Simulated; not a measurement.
# ZrRh, a composed functional: a self-consistent calculation at fixed positions

Program: an electronic-structure code (development build), plane waves with its own PAW datasets. The cell matches entry 1523579 of the Crystallography Open Database, at 0.984 times its volume per atom.

## Input

Lengths are in Å, energies in eV and positions fractional. Keys for the starting density, mixing and convergence are left out.

```yaml
crystal:
  lattice:
    - [3.27761865, 0.0, 0.0]
    - [0.0, 3.27761865, 0.0]
    - [0.0, 0.0, 3.27761865]
  atoms:
    - { symbol: Zr, position: [0.5, 0.5, 0.5] }
    - { symbol: Rh, position: [0.0, 0.0, 0.0] }
kpoints:
  mp_grid: { grid: [4, 4, 4], shift: [0, 0, 0] }
magnetization:
  spin_polarized: false
scf:
  occupations: { method: fermi_dirac }
hamiltonian:
  pseudopotentials: { kind: paw }
  xc: { exchange: pbesol, correlation: pbesol, exx: { coeff: 0.37 } }
basis:
  ecutwfc: 420
```

## Result

The hybrid ran on the mesh above. Its free energy and density were then corrected to a 6×6×6 mesh, by adding the change that a PBEsol run showed between the two meshes.

- Free energy: -10524.0920 eV per cell, -5262.0460 eV per atom (its zero depends on the PAW datasets)
- Valence electrons: 29
- k-points at the start of the run: 10
- Spin: not polarised

Electrons near each atom are the smooth valence density's integral over a sphere (radii in Å: Zr 1.40, Rh 1.40). The spheres may overlap, only waves up to 11 Å⁻¹ are summed, and the values aren't ionic charges.

| Atom | Electrons |
|---|---|
| Zr 1 | 9.98 |
| Rh 2 | 16.46 |

Long-wave Fourier components of the smooth valence density, as its integral over the cell times exp(-iG·r), in electrons:

| h k l | d, Å | Re | Im |
|---|---|---|---|
| 0 0 1 | 3.278 | 5.12 | 0.00 |
| 0 1 0 | 3.278 | 5.12 | 0.00 |
| 1 0 0 | 3.278 | 5.12 | 0.00 |
| 0 1 1 | 2.318 | 12.2 | 0.00 |
| 0 1 -1 | 2.318 | 12.2 | 0.00 |
| 1 0 1 | 2.318 | 12.2 | 0.00 |
| 1 0 -1 | 2.318 | 12.2 | 0.00 |
| 1 1 0 | 2.318 | 12.2 | 0.00 |
| 1 -1 0 | 2.318 | 12.2 | 0.00 |
| 1 1 1 | 1.892 | 3.17 | 0.00 |
| 1 1 -1 | 1.892 | 3.17 | 0.00 |
| 1 -1 1 | 1.892 | 3.17 | 0.00 |
| 1 -1 -1 | 1.892 | 3.17 | 0.00 |
| 0 0 2 | 1.639 | 6.51 | 0.00 |

This state isn't known to be the ground state.
